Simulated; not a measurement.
# Sb12Ir4, a composed functional: a self-consistent calculation at fixed positions

Program: an electronic-structure code (development build), plane waves with its own PAW datasets. The cell is strained, with displaced atoms. It was generated, and needn't be a real material.

## Input

Lengths are in Å, energies in eV and positions fractional. Keys for the starting density, mixing and convergence are left out.

```yaml
crystal:
  lattice:
    - [-4.695242, 4.687337, 4.66457]
    - [4.740607, -4.616095, 4.638693]
    - [4.640057, 4.560909, -4.593328]
  atoms:
    - { symbol: Sb, position: [0.472562, 0.135179, 0.322916] }
    - { symbol: Sb, position: [0.813622, 0.154404, 0.674528] }
    - { symbol: Sb, position: [0.473599, 0.822949, 0.634918] }
    - { symbol: Sb, position: [0.187046, 0.8703, 0.354727] }
    - { symbol: Sb, position: [0.327364, 0.48602, 0.159544] }
    - { symbol: Sb, position: [0.660397, 0.818668, 0.148066] }
    - { symbol: Sb, position: [0.649807, 0.48922, 0.828216] }
    - { symbol: Sb, position: [0.320136, 0.18727, 0.852146] }
    - { symbol: Sb, position: [0.162125, 0.335327, 0.5009] }
    - { symbol: Sb, position: [0.178631, 0.649546, 0.815505] }
    - { symbol: Sb, position: [0.854421, 0.666307, 0.512112] }
    - { symbol: Sb, position: [0.84485, 0.359579, 0.187168] }
    - { symbol: Ir, position: [0.498295, 0.493742, 0.498062] }
    - { symbol: Ir, position: [0.999936, 0.022147, 0.498356] }
    - { symbol: Ir, position: [0.527709, 0.023147, 0.018573] }
    - { symbol: Ir, position: [0.987148, 0.490198, 0.00527] }
kpoints:
  mp_grid: { grid: [3, 3, 3], shift: [0.5, 0.0, 0.0] }
magnetization:
  spin_polarized: false
scf:
  occupations: { method: gaussian, width: 0.0243 }
  lower_state_search: "off"
hamiltonian:
  pseudopotentials: { kind: paw }
  xc: { exchange: { rpbe: 0.79, b88: 0.21 }, correlation: vwn5 }
basis:
  ecutwfc: 420
```

## Result

- Free energy: -126832.9343 eV per cell, -7927.0584 eV per atom (its zero depends on the PAW datasets)
- Energy extrapolated to zero smearing: -126832.9343 eV per cell
- Valence electrons: 248
- k-points at the start of the run: 14
- Spin: not polarised

Electrons near each atom are the smooth valence density's integral over a sphere (radii in Å: Sb 1.40, Ir 1.40). The spheres may overlap, only waves up to 11 Å⁻¹ are summed, and the values aren't ionic charges.

| Atom | Electrons |
|---|---|
| Sb 1 | 13.27 |
| Sb 2 | 13.21 |
| Sb 3 | 13.20 |
| Sb 4 | 13.26 |
| Sb 5 | 13.26 |
| Sb 6 | 13.23 |
| Sb 7 | 13.25 |
| Sb 8 | 13.22 |
| Sb 9 | 13.36 |
| Sb 10 | 13.16 |
| Sb 11 | 13.16 |
| Sb 12 | 13.37 |
| Ir 13 | 16.29 |
| Ir 14 | 16.35 |
| Ir 15 | 16.22 |
| Ir 16 | 16.27 |

Long-wave Fourier components of the smooth valence density, as the integral over the cell of the density times exp(-iG·r), in electrons:

| h k l | d, Å | Re | Im |
|---|---|---|---|
| 0 1 0 | 6.638 | -14.5 | -6.93 |
| 1 -1 0 | 6.625 | -12.0 | 2.21 |
| 1 0 0 | 6.609 | -14.1 | -4.16 |
| 1 0 -1 | 6.573 | -14.2 | 4.59 |
| 0 0 1 | 6.546 | -15.5 | -1.77 |
| 0 1 -1 | 6.508 | -15.0 | 0.39 |
| 1 -1 -1 | 4.690 | -41.6 | -1.20 |
| 1 1 -1 | 4.651 | -45.4 | -3.99 |
| 1 -1 1 | 4.623 | -48.4 | 3.07 |
| 1 -2 0 | 3.833 | -9.98 | 1.92 |
| 2 -1 -1 | 3.828 | -11.6 | -6.59 |
| 1 1 0 | 3.824 | -13.7 | -2.85 |
| 0 1 1 | 3.822 | -14.7 | -9.24 |
| 2 -1 0 | 3.816 | -8.76 | -4.36 |

This state isn't known to be the ground state.
